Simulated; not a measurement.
# Re3AsSe3Br, PBE: a self-consistent calculation at fixed positions

Program: an electronic-structure code (development build), plane waves with its own PAW datasets. The cell is a crystal's, with a point defect. It was generated, and needn't be a real material.

## Input

Lengths are in Å, energies in eV and positions fractional. Keys for the starting density, mixing and convergence are left out.

```yaml
crystal:
  lattice:
    - [6.019103, -0.087918, 0.069826]
    - [-1.730523, 5.686976, 0.064939]
    - [-1.551902, -2.029511, 5.238385]
  atoms:
    - { symbol: Re, position: [0.989245, 0.996294, 0.610222] }
    - { symbol: Re, position: [0.598875, 0.989627, 0.988973] }
    - { symbol: Re, position: [0.002865, 0.612605, 0.007116] }
    - { symbol: As, position: [0.437458, 0.442465, 0.43891] }
    - { symbol: Se, position: [0.431148, 0.441387, 0.053911] }
    - { symbol: Se, position: [0.061208, 0.4205, 0.422514] }
    - { symbol: Se, position: [0.409103, 0.057599, 0.418712] }
    - { symbol: Br, position: [0.081103, 0.150661, 0.121601] }
kpoints:
  mp_grid: { grid: [4, 4, 4], shift: [0.0, 0.5, 0.5] }
magnetization:
  spin_polarized: false
scf:
  occupations: { method: fermi_dirac }
  lower_state_search: "off"
hamiltonian:
  pseudopotentials: { kind: paw }
  xc: pbe
basis:
  ecutwfc: 420
```

## Result

- Free energy: -56628.0976 eV per cell, -7078.5122 eV per atom (its zero depends on the PAW datasets)
- Energy extrapolated to zero smearing: -56627.8842 eV per cell
- Valence electrons: 115
- k-points at the start of the run: 32
- Spin: not polarised

Electrons near each atom are the smooth valence density's integral over a sphere (radii in Å: Re 1.40, As 1.40, Se 1.40, Br 1.40). The spheres may overlap, only waves up to 11 Å⁻¹ are summed, and the values aren't ionic charges.

| Atom | Electrons |
|---|---|
| Re 1 | 13.03 |
| Re 2 | 13.08 |
| Re 3 | 13.02 |
| As 4 | 14.78 |
| Se 5 | 15.08 |
| Se 6 | 15.43 |
| Se 7 | 15.10 |
| Br 8 | 6.86 |

Long-wave Fourier components of the smooth valence density, as its integral over the cell times exp(-iG·r), in electrons:

| h k l | d, Å | Re | Im |
|---|---|---|---|
| 1 0 0 | 5.365 | -4.43 | -18.2 |
| 0 1 0 | 5.305 | -6.12 | -16.2 |
| 0 0 1 | 5.286 | -4.61 | -18.1 |
| 1 -1 0 | 4.832 | 7.35 | 3.35 |
| 1 0 -1 | 4.680 | 6.37 | 2.69 |
| 0 1 -1 | 4.643 | 5.32 | 0.07 |
| 1 -1 1 | 3.568 | -5.86 | 4.03 |
| 1 -1 -1 | 3.565 | -6.06 | -1.29 |
| 1 1 -1 | 3.456 | -1.89 | 1.60 |
| 1 0 1 | 3.237 | -14.7 | 21.4 |
| 0 1 1 | 3.223 | -13.6 | 24.1 |
| 1 1 0 | 3.199 | -11.6 | 19.8 |
| 2 -1 0 | 2.891 | -14.4 | -0.15 |
| 1 -2 0 | 2.863 | -16.3 | 1.36 |

This state isn't known to be the ground state.
